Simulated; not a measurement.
# Ge8O16, r2SCAN +U: a self-consistent calculation at fixed positions

Program: an electronic-structure code (development build), plane waves with its own PAW datasets. The cell is a crystal's, with a point defect. It was generated, and needn't be a real material.

## Input

Lengths are in Å, energies in eV and positions fractional. Keys for the starting density, mixing and convergence are left out.

```yaml
crystal:
  lattice:
    - [4.43261623, 4.43261623, 0.0]
    - [-4.43261623, 4.43261623, 0.0]
    - [0.0, 0.0, 5.85105343]
  atoms:
    - { symbol: Ge, position: [0.0, 0.014233727, 0.018155265] }
    - { symbol: Ge, position: [0.0, 0.014233727, 0.481844735] }
    - { symbol: Ge, position: [0.5, 0.5, 0.0] }
    - { symbol: Ge, position: [0.5, 0.5, 0.5] }
    - { symbol: Ge, position: [0.5, 0.0, 0.25] }
    - { symbol: Ge, position: [0.5, 0.0, 0.75] }
    - { symbol: Ge, position: [0.0, 0.5, 0.25] }
    - { symbol: Ge, position: [0.0, 0.477869514, 0.75] }
    - { symbol: O, position: [0.304, 0.0, 0.0] }
    - { symbol: O, position: [0.304, 0.0, 0.5] }
    - { symbol: O, position: [0.804, 0.5, 0.0] }
    - { symbol: O, position: [0.804, 0.5, 0.5] }
    - { symbol: O, position: [0.696, 0.0, 0.0] }
    - { symbol: O, position: [0.696, 0.0, 0.5] }
    - { symbol: O, position: [0.196, 0.5, 0.0] }
    - { symbol: O, position: [0.196, 0.5, 0.5] }
    - { symbol: O, position: [0.5, 0.696, 0.25] }
    - { symbol: O, position: [0.5, 0.696, 0.75] }
    - { symbol: O, position: [0.0, 0.196, 0.25] }
    - { symbol: O, position: [0.0, 0.196, 0.75] }
    - { symbol: O, position: [0.5, 0.304, 0.25] }
    - { symbol: O, position: [0.5, 0.304, 0.75] }
    - { symbol: O, position: [0.0, 0.804, 0.25] }
    - { symbol: O, position: [0.0, 0.804, 0.75], spin: 1.0 }
kpoints:
  mp_grid: { grid: [3, 3, 3], shift: [0.0, 0.0, 0.0] }
magnetization:
  spin_polarized: true
scf:
  occupations: { method: fermi_dirac, width: 0.0219 }
hamiltonian:
  pseudopotentials: { kind: paw }
  xc: r2scan
  hubbard:
    projectors: all-electron-ortho-atomic
    sites: [{ species: O, l: p, u_eff: 7.62 }]
basis:
  ecutwfc: 500
total_charge: 1
```

## Result

- Free energy: -43486.5946 eV per cell, -1811.9414 eV per atom (its zero depends on the PAW datasets)
- Energy extrapolated to zero smearing: -43486.5946 eV per cell
- Valence electrons: 207
- k-points at the start of the run: 8
- Spin: collinear

Electrons near each atom are the smooth valence density's integral over a sphere (radii in Å: Ge 1.40, O 0.95). The spheres may overlap, only waves up to 11 Å⁻¹ are summed, and the values aren't ionic charges. The spin moments are the program's own, from other spheres that don't overlap.

| Atom | Electrons | Spin moment, μB |
|---|---|---|
| Ge 1 | 14.17 | 0.00 |
| Ge 2 | 14.17 | 0.00 |
| Ge 3 | 14.04 | 0.00 |
| Ge 4 | 14.04 | 0.00 |
| Ge 5 | 14.03 | 0.00 |
| Ge 6 | 14.03 | 0.00 |
| Ge 7 | 14.03 | 0.00 |
| Ge 8 | 14.16 | 0.00 |
| O 9 | 5.90 | 0.01 |
| O 10 | 5.90 | 0.01 |
| O 11 | 5.90 | 0.00 |
| O 12 | 5.90 | 0.00 |
| O 13 | 5.90 | 0.01 |
| O 14 | 5.90 | 0.01 |
| O 15 | 5.90 | 0.00 |
| O 16 | 5.90 | 0.00 |
| O 17 | 5.90 | 0.00 |
| O 18 | 5.90 | 0.00 |
| O 19 | 6.03 | 0.00 |
| O 20 | 5.95 | 0.00 |
| O 21 | 5.91 | 0.00 |
| O 22 | 5.91 | 0.00 |
| O 23 | 5.91 | -0.01 |
| O 24 | 5.54 | 0.86 |

Long-wave Fourier components of the smooth valence density, as its integral over the cell times exp(-iG·r), in electrons:

| h k l | d, Å | Re | Im |
|---|---|---|---|
| 0 1 0 | 6.269 | -0.12 | -4.02 |
| 1 0 0 | 6.269 | -0.32 | 0.00 |
| 0 0 1 | 5.851 | 0.00 | -2.97 |
| 1 1 0 | 4.433 | -0.08 | -3.69 |
| 1 -1 0 | 4.433 | -0.08 | 3.69 |
| 0 1 1 | 4.277 | 1.62 | -2.49 |
| 0 1 -1 | 4.277 | -1.62 | 2.49 |
| 1 0 1 | 4.277 | 0.00 | -2.73 |
| 1 0 -1 | 4.277 | 0.00 | 2.73 |
| 1 1 1 | 3.533 | 1.47 | -2.31 |
| 1 1 -1 | 3.533 | -1.47 | 2.31 |
| 1 -1 1 | 3.533 | -1.47 | -2.31 |
| 1 -1 -1 | 3.533 | 1.47 | 2.31 |
| 0 2 0 | 3.134 | 84.1 | -0.98 |

This state isn't known to be the ground state.
